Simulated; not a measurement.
# F2Rb2Hg, PBE: a self-consistent calculation at fixed positions

Program: an electronic-structure code (development build), plane waves with its own PAW datasets. The cell is a known structure type with other elements put in, at an estimated volume. It was generated, and needn't be a real material.

## Input

Lengths are in Å, energies in eV and positions fractional. Keys for the starting density, mixing and convergence are left out.

```yaml
crystal:
  lattice:
    - [0.0, 4.25132, 0.0]
    - [4.25132, 0.0, 0.0]
    - [2.12566, 2.12566, -7.303418]
  atoms:
    - { symbol: F, position: [0.138, 0.138, 0.724] }
    - { symbol: F, position: [0.862, 0.862, 0.276] }
    - { symbol: Rb, position: [0.338, 0.338, 0.324] }
    - { symbol: Rb, position: [0.662, 0.662, 0.676] }
    - { symbol: Hg, position: [0.0, 0.0, 0.0] }
kpoints:
  mp_grid: { grid: [5, 5, 3], shift: [0.0, 0.0, 0.5] }
magnetization:
  spin_polarized: false
scf:
  occupations: { method: fermi_dirac }
  lower_state_search: "off"
hamiltonian:
  pseudopotentials: { kind: paw }
  xc: pbe
basis:
  ecutwfc: 420
```

## Result

- Free energy: -21965.9733 eV per cell, -4393.1947 eV per atom (its zero depends on the PAW datasets)
- Energy extrapolated to zero smearing: -21965.9601 eV per cell
- Valence electrons: 52
- k-points at the start of the run: 24
- Spin: not polarised

Electrons near each atom are the smooth valence density's integral over a sphere (radii in Å: F 0.96, Rb 1.40, Hg 1.40). The spheres may overlap, only waves up to 11 Å⁻¹ are summed, and the values aren't ionic charges.

| Atom | Electrons |
|---|---|
| F 1 | 6.72 |
| F 2 | 6.72 |
| Rb 3 | 7.46 |
| Rb 4 | 7.46 |
| Hg 5 | 18.79 |

Long-wave Fourier components of the smooth valence density, as its integral over the cell times exp(-iG·r), in electrons:

| h k l | d, Å | Re | Im |
|---|---|---|---|
| 0 0 1 | 7.303 | 9.41 | 0.00 |
| 0 1 0 | 4.082 | 17.4 | 0.00 |
| 0 1 1 | 4.082 | 17.4 | 0.00 |
| 1 0 0 | 4.082 | 17.4 | 0.00 |
| 1 0 1 | 4.082 | 17.4 | 0.00 |
| 0 0 2 | 3.652 | -3.10 | 0.00 |
| 0 1 2 | 3.202 | 12.3 | 0.00 |
| 0 1 -1 | 3.202 | 12.3 | 0.00 |
| 1 0 2 | 3.202 | 12.3 | 0.00 |
| 1 0 -1 | 3.202 | 12.3 | 0.00 |
| 1 1 1 | 3.006 | 32.0 | 0.00 |
| 1 -1 0 | 3.006 | 32.0 | 0.00 |
| 1 1 0 | 2.780 | 6.46 | 0.00 |
| 1 1 2 | 2.780 | 6.46 | 0.00 |

This state isn't known to be the ground state.
